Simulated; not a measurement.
# Sn4Pr2Ni4, PBE +U: a self-consistent calculation at fixed positions

Program: an electronic-structure code (development build), plane waves with its own PAW datasets. The cell matches entry 1539406 of the Crystallography Open Database, at 1.029 times its volume per atom.

## Input

Lengths are in Å, energies in eV and positions fractional. Keys for the starting density, mixing and convergence are left out.

```yaml
crystal:
  lattice:
    - [-2.23589397, 2.23589397, 5.11393224]
    - [2.23589397, -2.23589397, 5.11393224]
    - [4.47178793, 4.47178793, -10.22786447]
  atoms:
    - { symbol: Sn, position: [0.375, 0.375, 0.0], spin: 0.0 }
    - { symbol: Sn, position: [0.375, 0.375, 0.5], spin: 0.0 }
    - { symbol: Sn, position: [0.625, 0.625, 0.0], spin: 0.0 }
    - { symbol: Sn, position: [0.625, 0.625, 0.5], spin: 0.0 }
    - { symbol: Pr, position: [0.0, 0.0, 0.0], spin: 2.0 }
    - { symbol: Pr, position: [0.0, 0.0, 0.5], spin: 2.0 }
    - { symbol: Ni, position: [0.75, 0.25, 0.25], spin: 2.0 }
    - { symbol: Ni, position: [0.75, 0.25, 0.75], spin: 2.0 }
    - { symbol: Ni, position: [0.25, 0.75, 0.25], spin: 2.0 }
    - { symbol: Ni, position: [0.25, 0.75, 0.75], spin: 2.0 }
kpoints:
  mp_grid: { grid: [5, 5, 3], shift: [0.5, 0.5, 0.0] }
magnetization:
  spin_polarized: true
scf:
  occupations: { method: fermi_dirac, width: 0.0127 }
hamiltonian:
  pseudopotentials: { kind: paw }
  xc: pbe
  hubbard:
    projectors: all-electron-ortho-atomic
    sites:
      - { species: Ni, l: d, u: 5.78, j: 0.53 }
      - { species: Pr, l: f, u: 7.16, j: 0.53 }
basis:
  ecutwfc: 420
```

## Result

- Free energy: -61319.2290 eV per cell, -6131.9229 eV per atom (its zero depends on the PAW datasets)
- Energy extrapolated to zero smearing: -61319.2281 eV per cell
- Valence electrons: 154
- k-points at the start of the run: 38 (the crystal's symmetry wasn't imposed)
- Spin: collinear
- Total spin moment of the cell: about 7.0 μB

Electrons near each atom are the smooth valence density's integral over a sphere (radii in Å: Sn 1.40, Pr 1.40, Ni 1.38). The spheres may overlap, only waves up to 11 Å⁻¹ are summed, and the values aren't ionic charges. The spin moments are the program's own, from other spheres that don't overlap.

| Atom | Electrons | Spin moment, μB |
|---|---|---|
| Sn 1 | 12.57 | -0.01 |
| Sn 2 | 12.57 | -0.01 |
| Sn 3 | 12.57 | -0.01 |
| Sn 4 | 12.57 | -0.01 |
| Pr 5 | 10.28 | 2.04 |
| Pr 6 | 10.28 | 2.04 |
| Ni 7 | 17.56 | 0.93 |
| Ni 8 | 17.56 | 0.93 |
| Ni 9 | 17.73 | 0.09 |
| Ni 10 | 17.57 | 0.91 |

Long-wave Fourier components of the smooth valence density, as its integral over the cell times exp(-iG·r), in electrons:

| h k l | d, Å | Re | Im |
|---|---|---|---|
| 0 0 1 | 6.324 | 0.00 | -0.09 |
| 1 0 -1 | 5.379 | 0.11 | 0.00 |
| 0 1 -1 | 5.379 | -0.11 | 0.00 |
| 1 1 -2 | 5.114 | -46.2 | 0.00 |
| 0 1 0 | 4.097 | -13.1 | 0.14 |
| 1 0 0 | 4.097 | -13.1 | -0.14 |
| 1 0 -2 | 4.097 | -13.1 | 0.14 |
| 0 1 -2 | 4.097 | -13.1 | -0.14 |
| 1 1 -1 | 3.977 | 0.00 | 0.13 |
| 1 1 -3 | 3.977 | 0.00 | -0.13 |
| 1 -1 0 | 3.162 | -10.2 | 0.00 |
| 0 0 2 | 3.162 | -10.1 | 0.00 |
| 2 1 -3 | 3.001 | -0.14 | 0.00 |
| 1 2 -3 | 3.001 | 0.14 | 0.00 |

This state isn't known to be the ground state. An open f shell has many self-consistent states, and a run often ends in a higher one.
